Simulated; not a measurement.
# Ni4Dy2, PBE: a self-consistent calculation at fixed positions

Program: an electronic-structure code (development build), plane waves with its own PAW datasets. The cell matches entry 1524887 of the Crystallography Open Database, at 0.991 times its volume per atom.

## Input

Lengths are in Å, energies in eV and positions fractional. Keys for the starting density, mixing and convergence are left out.

```yaml
crystal:
  lattice:
    - [0.0, 3.5692529, 3.5692529]
    - [3.5692529, 0.0, 3.5692529]
    - [3.5692529, 3.5692529, 0.0]
  atoms:
    - { symbol: Ni, position: [0.625, 0.625, 0.625], spin: 2.0 }
    - { symbol: Ni, position: [0.125, 0.625, 0.625], spin: 2.0 }
    - { symbol: Ni, position: [0.625, 0.625, 0.125], spin: 2.0 }
    - { symbol: Ni, position: [0.625, 0.125, 0.625], spin: 2.0 }
    - { symbol: Dy, position: [0.0, 0.0, 0.0], spin: 5.0 }
    - { symbol: Dy, position: [0.25, 0.25, 0.25], spin: 5.0 }
kpoints:
  mp_grid: { grid: [5, 5, 5], shift: [0.0, 0.0, 0.0] }
magnetization:
  spin_polarized: true
scf:
  occupations: { method: methfessel_paxton, width: 0.0216 }
hamiltonian:
  pseudopotentials: { kind: paw }
  xc: pbe
basis:
  ecutwfc: 420
```

## Result

- Free energy: -44571.8929 eV per cell, -7428.6488 eV per atom (its zero depends on the PAW datasets)
- Energy extrapolated to zero smearing: -44571.8928 eV per cell
- Valence electrons: 112
- k-points at the start of the run: 63 (the crystal's symmetry wasn't imposed)
- Spin: collinear
- Total spin moment of the cell: about 9.8 μB

Electrons near each atom are the smooth valence density's integral over a sphere (radii in Å: Ni 1.38, Dy 1.40). The spheres may overlap, only waves up to 11 Å⁻¹ are summed, and the values aren't ionic charges. The spin moments are the program's own, from other spheres that don't overlap.

| Atom | Electrons | Spin moment, μB |
|---|---|---|
| Ni 1 | 17.81 | 0.11 |
| Ni 2 | 17.81 | 0.11 |
| Ni 3 | 17.81 | 0.12 |
| Ni 4 | 17.81 | 0.10 |
| Dy 5 | 17.99 | 4.69 |
| Dy 6 | 18.00 | 4.66 |

Long-wave Fourier components of the smooth valence density, as its integral over the cell times exp(-iG·r), in electrons:

| h k l | d, Å | Re | Im |
|---|---|---|---|
| 0 0 1 | 4.121 | -6.60 | 6.60 |
| 0 1 0 | 4.121 | -6.60 | 6.60 |
| 1 0 0 | 4.121 | -6.60 | 6.60 |
| 1 1 1 | 4.121 | -6.60 | -6.60 |
| 0 1 -1 | 2.524 | 21.8 | 0.00 |
| 1 0 -1 | 2.524 | 21.8 | 0.00 |
| 1 1 2 | 2.524 | 21.9 | 0.00 |
| 1 2 1 | 2.524 | 21.8 | 0.00 |
| 1 -1 0 | 2.524 | 21.8 | 0.00 |
| 2 1 1 | 2.524 | 21.8 | 0.00 |
| 0 1 2 | 2.152 | 25.0 | 25.0 |
| 0 2 1 | 2.152 | 25.0 | 25.0 |
| 1 0 2 | 2.152 | 25.0 | 25.0 |
| 1 2 2 | 2.152 | 25.0 | -25.0 |

A later search on this cell and these settings reached a state 1.2 meV per atom lower, so the state above isn't the ground state. An open f shell has many self-consistent states, and a run often ends in a higher one.
